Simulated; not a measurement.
# Ge2HgCs4, PBE: a self-consistent calculation at fixed positions

Program: an electronic-structure code (development build), plane waves with its own PAW datasets. The cell is a known structure type with other elements put in, at an estimated volume. It was generated, and needn't be a real material.

## Input

Lengths are in Å, energies in eV and positions fractional. Keys for the starting density, mixing and convergence are left out.

```yaml
crystal:
  lattice:
    - [0.0, 6.340375, 0.0]
    - [6.340375, 0.0, 0.0]
    - [3.170187, 3.170187, -6.33935]
  atoms:
    - { symbol: Ge, position: [0.75, 0.25, 0.5] }
    - { symbol: Hg, position: [0.0, 0.0, 0.0] }
    - { symbol: Cs, position: [0.365, 0.405, 0.73] }
    - { symbol: Cs, position: [0.595, 0.095, 0.27] }
    - { symbol: Cs, position: [0.905, 0.865, 0.73] }
    - { symbol: Cs, position: [0.135, 0.635, 0.27] }
    - { symbol: Ge, position: [0.5, 0.5, 0.0] }
kpoints:
  mp_grid: { grid: [3, 3, 3], shift: [0.0, 0.0, 0.0] }
magnetization:
  spin_polarized: false
scf:
  occupations: { method: cold, width: 0.0915 }
  lower_state_search: "off"
hamiltonian:
  pseudopotentials: { kind: paw }
  xc: pbe
basis:
  ecutwfc: 420
```

## Result

- Free energy: -45076.4130 eV per cell, -6439.4876 eV per atom (its zero depends on the PAW datasets)
- Energy extrapolated to zero smearing: -45076.4119 eV per cell
- Valence electrons: 84
- k-points at the start of the run: 6
- Spin: not polarised

Electrons near each atom are the smooth valence density's integral over a sphere (radii in Å: Ge 1.40, Hg 1.40, Cs 1.40). The spheres may overlap, only waves up to 11 Å⁻¹ are summed, and the values aren't ionic charges.

| Atom | Electrons |
|---|---|
| Ge 1 | 12.91 |
| Hg 2 | 18.82 |
| Cs 3 | 6.81 |
| Cs 4 | 6.81 |
| Cs 5 | 6.81 |
| Cs 6 | 6.81 |
| Ge 7 | 12.92 |

Long-wave Fourier components of the smooth valence density, as its integral over the cell times exp(-iG·r), in electrons:

| h k l | d, Å | Re | Im |
|---|---|---|---|
| 0 0 1 | 6.339 | 14.5 | 0.00 |
| 0 1 0 | 5.671 | 4.79 | -10.2 |
| 0 1 1 | 5.671 | 4.79 | 10.2 |
| 1 0 0 | 5.671 | 4.79 | 10.2 |
| 1 0 1 | 5.671 | 4.79 | -10.2 |
| 1 -1 0 | 4.483 | 15.7 | 0.00 |
| 1 1 1 | 4.483 | 15.7 | 0.00 |
| 1 1 2 | 3.660 | 36.0 | -16.0 |
| 1 1 0 | 3.660 | 36.0 | 16.0 |
| 1 -1 1 | 3.660 | 36.0 | 16.0 |
| 1 -1 -1 | 3.660 | 36.0 | -16.0 |
| 0 1 2 | 3.517 | 3.54 | -11.7 |
| 0 1 -1 | 3.517 | 3.54 | 11.7 |
| 1 0 2 | 3.517 | 3.54 | 11.7 |

This state isn't known to be the ground state.
